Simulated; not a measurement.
# Al2C2Mg, r2SCAN: a self-consistent calculation at fixed positions

Program: an electronic-structure code (development build), plane waves with its own PAW datasets. The cell is strained, with displaced atoms. It was generated, and needn't be a real material.

## Input

Lengths are in Å, energies in eV and positions fractional. Keys for the starting density, mixing and convergence are left out.

```yaml
crystal:
  lattice:
    - [3.403962, 0.082383, -0.095177]
    - [-1.630635, 2.85964, -0.019127]
    - [-0.163945, -0.132697, 5.59097]
  atoms:
    - { symbol: Al, position: [0.364635, 0.708361, 0.370685] }
    - { symbol: Al, position: [0.6435, 0.331776, 0.651395] }
    - { symbol: C, position: [0.313339, 0.617164, 0.764713] }
    - { symbol: C, position: [0.658122, 0.266258, 0.247258] }
    - { symbol: Mg, position: [0.986447, 0.941201, 0.03323] }
kpoints:
  mp_grid: { grid: [6, 6, 3], shift: [0.0, 0.5, 0.5] }
magnetization:
  spin_polarized: false
scf:
  occupations: { method: fermi_dirac }
  lower_state_search: "off"
hamiltonian:
  pseudopotentials: { kind: paw }
  xc: r2scan
basis:
  ecutwfc: 500
```

## Result

- Free energy: -3509.7095 eV per cell, -701.9419 eV per atom (its zero depends on the PAW datasets)
- Energy extrapolated to zero smearing: -3509.7095 eV per cell
- Valence electrons: 24
- k-points at the start of the run: 54
- Spin: not polarised

Electrons near each atom are the smooth valence density's integral over a sphere (radii in Å: Al 1.40, C 1.06, Mg 1.40). The spheres may overlap, only waves up to 11 Å⁻¹ are summed, and the values aren't ionic charges.

| Atom | Electrons |
|---|---|
| Al 1 | 3.10 |
| Al 2 | 2.98 |
| C 3 | 3.92 |
| C 4 | 4.00 |
| Mg 5 | 9.34 |

Long-wave Fourier components of the smooth valence density, as its integral over the cell times exp(-iG·r), in electrons:

| h k l | d, Å | Re | Im |
|---|---|---|---|
| 0 0 1 | 5.580 | 6.62 | -1.65 |
| 1 0 0 | 2.992 | 3.98 | 0.41 |
| 0 1 0 | 2.896 | 4.20 | 1.74 |
| 1 -1 0 | 2.872 | 3.62 | -1.22 |
| 0 0 2 | 2.790 | 1.51 | -2.47 |
| 1 0 -1 | 2.720 | 3.08 | 1.47 |
| 0 1 -1 | 2.619 | 8.80 | 5.23 |
| 1 -1 -1 | 2.580 | 9.67 | -1.39 |
| 1 0 1 | 2.561 | 10.1 | -0.60 |
| 1 -1 1 | 2.528 | 2.93 | -2.03 |
| 0 1 1 | 2.525 | 3.33 | -0.22 |
| 1 0 -2 | 2.118 | 6.35 | 3.05 |
| 0 1 -2 | 2.056 | 5.20 | 4.72 |
| 1 -1 -2 | 2.026 | 7.18 | 0.45 |

This state isn't known to be the ground state.
